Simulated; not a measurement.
# Ge2YbW2, PBE: a self-consistent calculation at fixed positions

Program: an electronic-structure code (development build), plane waves with its own PAW datasets. The cell is a known structure type with other elements put in, then strained and with its atoms displaced. It was generated, and needn't be a real material.

## Input

Lengths are in Å, energies in eV and positions fractional. Keys for the starting density, mixing and convergence are left out.

```yaml
crystal:
  lattice:
    - [0.151587, 3.947673, -0.064282]
    - [4.184037, 0.151587, 0.009109]
    - [2.156527, 2.12927, -5.30742]
  atoms:
    - { symbol: Ge, position: [0.382458, 0.367947, 0.236329] }
    - { symbol: Ge, position: [0.6229, 0.628409, 0.76303] }
    - { symbol: Yb, position: [0.971732, 0.017153, 0.000175] }
    - { symbol: W, position: [0.722336, 0.247055, 0.520531] }
    - { symbol: W, position: [0.24504, 0.75893, 0.490568] }
kpoints:
  mp_grid: { grid: [5, 5, 4], shift: [0.5, 0.0, 0.5] }
magnetization:
  spin_polarized: false
scf:
  occupations: { method: fermi_dirac }
  lower_state_search: "off"
hamiltonian:
  pseudopotentials: { kind: paw }
  xc: pbe
basis:
  ecutwfc: 420
```

## Result

- Free energy: -43154.1376 eV per cell, -8630.8275 eV per atom (its zero depends on the PAW datasets)
- Energy extrapolated to zero smearing: -43154.0503 eV per cell
- Valence electrons: 80
- k-points at the start of the run: 50
- Spin: not polarised

Electrons near each atom are the smooth valence density's integral over a sphere (radii in Å: Ge 1.40, Yb 1.40, W 1.40). The spheres may overlap, only waves up to 11 Å⁻¹ are summed, and the values aren't ionic charges.

| Atom | Electrons |
|---|---|
| Ge 1 | 13.70 |
| Ge 2 | 13.79 |
| Yb 3 | 22.12 |
| W 4 | 12.74 |
| W 5 | 12.76 |

Long-wave Fourier components of the smooth valence density, as its integral over the cell times exp(-iG·r), in electrons:

| h k l | d, Å | Re | Im |
|---|---|---|---|
| 0 0 1 | 5.278 | 0.49 | 0.76 |
| 0 1 0 | 3.891 | 4.28 | -2.21 |
| 0 1 1 | 3.874 | 2.40 | -2.34 |
| 1 0 1 | 3.728 | 1.56 | 3.46 |
| 1 0 0 | 3.652 | 1.02 | 3.37 |
| 1 1 1 | 2.978 | 21.0 | 0.34 |
| 1 -1 0 | 2.764 | 20.2 | 2.25 |
| 0 1 -1 | 2.699 | 25.8 | -1.56 |
| 0 1 2 | 2.682 | 23.3 | -1.35 |
| 1 0 2 | 2.666 | 27.4 | 2.56 |
| 0 0 2 | 2.639 | 9.48 | -0.96 |
| 1 1 2 | 2.615 | 30.4 | 1.18 |
| 1 0 -1 | 2.584 | 27.6 | 2.69 |
| 1 1 0 | 2.572 | 26.6 | 2.04 |

This state isn't known to be the ground state.
